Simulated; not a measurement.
# O3PbTi, r2SCAN: a self-consistent calculation at fixed positions

Program: an electronic-structure code (development build), plane waves with its own PAW datasets. The cell is strained, with displaced atoms. It was generated, and needn't be a real material.

## Input

Lengths are in Å, energies in eV and positions fractional. Keys for the starting density, mixing and convergence are left out.

```yaml
crystal:
  lattice:
    - [3.94579186, 0.03077723, -0.02876415]
    - [0.03077723, 3.88752817, 0.05636629]
    - [-0.03046544, 0.05970013, 4.10768248]
  atoms:
    - { symbol: O, position: [0.49719799, 0.99500114, 0.62551743] }
    - { symbol: O, position: [0.00581164, 0.4981187, 0.61648622] }
    - { symbol: O, position: [0.49569835, 0.51469518, 0.12461413] }
    - { symbol: Pb, position: [0.0132397, 0.00066443, 0.99100787] }
    - { symbol: Ti, position: [0.4960459, 0.48906527, 0.54865499] }
kpoints:
  mp_grid: { grid: [5, 5, 5], shift: [0.5, 0.5, 0.0] }
magnetization:
  spin_polarized: false
scf:
  occupations: { method: fermi_dirac, width: 0.1231 }
  lower_state_search: "off"
hamiltonian:
  pseudopotentials: { kind: paw }
  xc: r2scan
basis:
  ecutwfc: 500
```

## Result

- Free energy: -16135.8018 eV per cell, -3227.1604 eV per atom (its zero depends on the PAW datasets)
- Energy extrapolated to zero smearing: -16135.8018 eV per cell
- Valence electrons: 44
- k-points at the start of the run: 63
- Spin: not polarised

Electrons near each atom are the smooth valence density's integral over a sphere (radii in Å: O 0.95, Pb 1.40, Ti 1.40). The spheres may overlap, only waves up to 11 Å⁻¹ are summed, and the values aren't ionic charges.

| Atom | Electrons |
|---|---|
| O 1 | 5.76 |
| O 2 | 5.75 |
| O 3 | 5.75 |
| Pb 4 | 11.86 |
| Ti 5 | 12.08 |

Long-wave Fourier components of the smooth valence density, as the integral over the cell of the density times exp(-iG·r), in electrons:

| h k l | d, Å | Re | Im |
|---|---|---|---|
| 0 0 1 | 4.106 | -2.62 | 6.58 |
| 1 0 0 | 3.945 | -4.36 | -1.40 |
| 0 1 0 | 3.886 | -4.28 | -0.05 |
| 1 0 -1 | 2.866 | 10.2 | -1.54 |
| 0 1 1 | 2.864 | 11.1 | 2.23 |
| 1 0 1 | 2.824 | 10.4 | 0.89 |
| 1 1 0 | 2.791 | 9.25 | -0.34 |
| 0 1 -1 | 2.782 | 10.1 | -0.90 |
| 1 -1 0 | 2.747 | 9.11 | -0.05 |
| 1 1 1 | 2.319 | 7.70 | -6.78 |
| 1 -1 -1 | 2.316 | 7.65 | 5.61 |
| 1 1 -1 | 2.297 | 8.08 | 4.54 |
| 1 -1 1 | 2.251 | 7.82 | -5.51 |
| 0 0 2 | 2.053 | 8.78 | -11.8 |

This state isn't known to be the ground state.
